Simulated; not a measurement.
# BeSm, PBE: a self-consistent calculation at fixed positions

Program: an electronic-structure code (development build), plane waves with its own PAW datasets. The cell is a known structure type with other elements put in, then strained and with its atoms displaced. It was generated, and needn't be a real material.

## Input

Lengths are in Å, energies in eV and positions fractional. Keys for the starting density, mixing and convergence are left out.

```yaml
crystal:
  lattice:
    - [0.051127, 2.671013, 2.670117]
    - [2.719716, 0.053391, 2.667853]
    - [2.733019, 2.682052, 0.040088]
  atoms:
    - { symbol: Be, position: [0.476041, 0.53868, 0.44341] }
    - { symbol: Sm, position: [0.95256, 0.080442, 0.972046] }
kpoints:
  mp_grid: { grid: [6, 6, 6], shift: [0.5, 0.5, 0.0] }
magnetization:
  spin_polarized: false
scf:
  occupations: { method: fermi_dirac }
  lower_state_search: "off"
hamiltonian:
  pseudopotentials: { kind: paw }
  xc: pbe
basis:
  ecutwfc: 420
```

## Result

- Free energy: -8331.1436 eV per cell, -4165.5718 eV per atom (its zero depends on the PAW datasets)
- Energy extrapolated to zero smearing: -8330.7899 eV per cell
- Valence electrons: 18
- k-points at the start of the run: 108
- Spin: not polarised

Electrons near each atom are the smooth valence density's integral over a sphere (radii in Å: Be 1.31, Sm 1.40). The spheres may overlap, only waves up to 11 Å⁻¹ are summed, and the values aren't ionic charges.

| Atom | Electrons |
|---|---|
| Be 1 | 1.96 |
| Sm 2 | 13.88 |

Long-wave Fourier components of the smooth valence density, as its integral over the cell times exp(-iG·r), in electrons:

| h k l | d, Å | Re | Im |
|---|---|---|---|
| 1 1 1 | 3.134 | 8.37 | -0.49 |
| 0 0 1 | 3.072 | 8.12 | 1.31 |
| 1 0 0 | 3.056 | 7.79 | 2.50 |
| 0 1 0 | 3.052 | 7.08 | -4.13 |
| 0 1 1 | 2.700 | 7.69 | -2.39 |
| 1 0 1 | 2.649 | 7.03 | 3.63 |
| 1 1 0 | 2.648 | 7.75 | -1.57 |
| 1 1 2 | 1.914 | 4.62 | 0.64 |
| 1 2 1 | 1.904 | 3.95 | -2.39 |
| 2 1 1 | 1.888 | 4.37 | 1.19 |
| 1 0 -1 | 1.878 | 4.46 | 0.57 |
| 1 -1 0 | 1.869 | 3.07 | 3.22 |
| 0 1 -1 | 1.858 | 3.41 | -2.77 |
| 1 2 2 | 1.642 | 3.18 | -1.16 |

This state isn't known to be the ground state.
